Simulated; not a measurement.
# In4Ni4O12, PBE +U: a self-consistent calculation at fixed positions

Program: an electronic-structure code (development build), plane waves with its own PAW datasets. The cell is a known structure type with other elements put in, at an estimated volume. It was generated, and needn't be a real material.

## Input

Lengths are in Å, energies in eV and positions fractional. Keys for the starting density, mixing and convergence are left out.

```yaml
crystal:
  lattice:
    - [2.30677724, 1.18602369, -8.34406967]
    - [3.20969548, 4.48656617, 0.0]
    - [5.51647272, 0.0, 0.0]
  atoms:
    - { symbol: In, position: [0.3165, 0.0505, 0.0505] }
    - { symbol: In, position: [0.8165, 0.5505, 0.5505] }
    - { symbol: In, position: [0.1835, 0.4495, 0.4495] }
    - { symbol: In, position: [0.6835, 0.9495, 0.9495] }
    - { symbol: Ni, position: [0.42235, 0.73295, 0.73295] }
    - { symbol: Ni, position: [0.92235, 0.23295, 0.23295] }
    - { symbol: Ni, position: [0.07765, 0.76705, 0.76705] }
    - { symbol: Ni, position: [0.57765, 0.26705, 0.26705] }
    - { symbol: O, position: [0.4, 0.56, 0.153] }
    - { symbol: O, position: [0.9, 0.06, 0.653] }
    - { symbol: O, position: [0.02, 0.533, 0.18] }
    - { symbol: O, position: [0.52, 0.033, 0.68] }
    - { symbol: O, position: [0.2235, 0.9765, 0.7365] }
    - { symbol: O, position: [0.7235, 0.4765, 0.2365] }
    - { symbol: O, position: [0.1, 0.94, 0.347] }
    - { symbol: O, position: [0.6, 0.44, 0.847] }
    - { symbol: O, position: [0.48, 0.967, 0.32] }
    - { symbol: O, position: [0.98, 0.467, 0.82] }
    - { symbol: O, position: [0.2765, 0.5235, 0.7635] }
    - { symbol: O, position: [0.7765, 0.0235, 0.2635] }
kpoints:
  mp_grid: { grid: [2, 4, 4], shift: [0.5, 0.0, 0.0] }
magnetization:
  spin_polarized: true
scf:
  occupations: { method: methfessel_paxton, width: 0.1111 }
hamiltonian:
  pseudopotentials: { kind: paw }
  xc: pbe
  hubbard:
    projectors: all-electron-ortho-atomic
    sites:
      - { species: Ni, l: d, u_eff: 3.16 }
      - { species: O, l: p, u_eff: 6.04 }
basis:
  ecutwfc: 420
```

## Result

- Free energy: -52513.9972 eV per cell, -2625.6999 eV per atom (its zero depends on the PAW datasets)
- Energy extrapolated to zero smearing: -52513.9995 eV per cell
- Valence electrons: 196
- k-points at the start of the run: 16
- Spin: collinear
- Total spin moment of the cell: about 4.0 μB

Electrons near each atom are the smooth valence density's integral over a sphere (radii in Å: In 1.40, Ni 1.38, O 0.95). The spheres may overlap, only waves up to 11 Å⁻¹ are summed, and the values aren't ionic charges. The spin moments are the program's own, from other spheres that don't overlap.

| Atom | Electrons | Spin moment, μB |
|---|---|---|
| In 1 | 11.52 | 0.00 |
| In 2 | 11.52 | 0.00 |
| In 3 | 11.52 | 0.00 |
| In 4 | 11.52 | 0.00 |
| Ni 5 | 19.06 | 1.01 |
| Ni 6 | 19.06 | 1.01 |
| Ni 7 | 19.06 | 1.01 |
| Ni 8 | 19.06 | 1.01 |
| O 9 | 5.81 | -0.03 |
| O 10 | 5.81 | -0.03 |
| O 11 | 5.80 | -0.03 |
| O 12 | 5.80 | -0.03 |
| O 13 | 5.80 | -0.03 |
| O 14 | 5.80 | -0.03 |
| O 15 | 5.81 | -0.03 |
| O 16 | 5.81 | -0.03 |
| O 17 | 5.80 | -0.03 |
| O 18 | 5.80 | -0.03 |
| O 19 | 5.80 | -0.03 |
| O 20 | 5.80 | -0.03 |

Long-wave Fourier components of the smooth valence density, as the integral over the cell of the density times exp(-iG·r), in electrons:

| h k l | d, Å | Re | Im |
|---|---|---|---|
| 0 1 1 | 4.685 | -44.1 | 0.00 |
| 1 0 1 | 4.172 | 16.0 | 0.00 |
| 1 1 0 | 4.172 | 16.0 | 0.00 |
| 2 0 0 | 4.172 | 16.0 | 0.00 |
| 1 -1 0 | 3.710 | -34.0 | 0.00 |
| 1 0 -1 | 3.710 | -34.0 | 0.00 |
| 2 1 1 | 3.710 | -34.0 | 0.00 |
| 1 1 2 | 2.738 | -59.1 | 0.00 |
| 1 2 1 | 2.738 | -59.1 | 0.00 |
| 2 -1 -1 | 2.738 | -59.1 | 0.00 |
| 0 1 -1 | 2.522 | 52.5 | 0.00 |
| 3 0 1 | 2.522 | 52.5 | 0.00 |
| 3 1 0 | 2.522 | 52.5 | 0.00 |
| 2 2 2 | 2.364 | 18.0 | 0.00 |

This state isn't known to be the ground state.
